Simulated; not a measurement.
# Cu2O2, LDA +U: a self-consistent calculation at fixed positions

Program: an electronic-structure code (development build), plane waves with its own PAW datasets. The cell is a known structure type with other elements put in, at an estimated volume. It was generated, and needn't be a real material.

## Input

Lengths are in Å, energies in eV and positions fractional. Keys for the starting density, mixing and convergence are left out.

```yaml
crystal:
  lattice:
    - [4.19743993, 2.09871996, 2.09871996]
    - [2.09871996, 4.19743993, 2.09871996]
    - [2.09871996, 2.09871996, 4.19743993]
  atoms:
    - { symbol: Cu, position: [0.0, 0.0, 0.0], spin: 1.0 }
    - { symbol: Cu, position: [0.5, 0.5, 0.5], spin: -1.0 }
    - { symbol: O, position: [0.25, 0.25, 0.25] }
    - { symbol: O, position: [0.75, 0.75, 0.75] }
kpoints:
  mp_grid: { grid: [7, 7, 7], shift: [0.5, 0.5, 0.5] }
magnetization:
  spin_polarized: true
scf:
  occupations: { method: fermi_dirac }
hamiltonian:
  pseudopotentials: { kind: paw }
  xc: lda
  hubbard:
    projectors: all-electron-ortho-atomic
    sites: [{ species: Cu, l: d, u_eff: 5.82 }]
basis:
  ecutwfc: 420
```

## Result

- Free energy: -14216.2084 eV per cell, -3554.0521 eV per atom (its zero depends on the PAW datasets)
- Energy extrapolated to zero smearing: -14216.1655 eV per cell
- Valence electrons: 50
- k-points at the start of the run: 44
- Spin: collinear
- Total spin moment of the cell: about -0.9 μB

Electrons near each atom are the smooth valence density's integral over a sphere (radii in Å: Cu 1.40, O 0.95). The spheres may overlap, only waves up to 11 Å⁻¹ are summed, and the values aren't ionic charges. The spin moments are the program's own, from other spheres that don't overlap.

| Atom | Electrons | Spin moment, μB |
|---|---|---|
| Cu 1 | 18.84 | -0.23 |
| Cu 2 | 18.84 | -0.23 |
| O 3 | 5.55 | -0.20 |
| O 4 | 5.55 | -0.20 |

Long-wave Fourier components of the smooth valence density, as its integral over the cell times exp(-iG·r), in electrons:

| h k l | d, Å | Re | Im |
|---|---|---|---|
| 0 1 1 | 2.423 | 18.7 | 0.00 |
| 1 0 1 | 2.423 | 18.7 | 0.00 |
| 1 1 0 | 2.423 | 18.7 | 0.00 |
| 2 2 2 | 2.423 | 18.7 | 0.00 |
| 1 1 2 | 2.099 | 30.0 | 0.00 |
| 1 2 1 | 2.099 | 30.0 | 0.00 |
| 2 1 1 | 2.099 | 30.0 | 0.00 |
| 0 1 -1 | 1.484 | 20.5 | 0.00 |
| 1 0 -1 | 1.484 | 20.5 | 0.00 |
| 1 -1 0 | 1.484 | 20.5 | 0.00 |
| 2 3 3 | 1.484 | 20.5 | 0.00 |
| 3 2 3 | 1.484 | 20.5 | 0.00 |
| 3 3 2 | 1.484 | 20.5 | 0.00 |
| 0 2 0 | 1.266 | 11.4 | 0.00 |

This state isn't known to be the ground state.
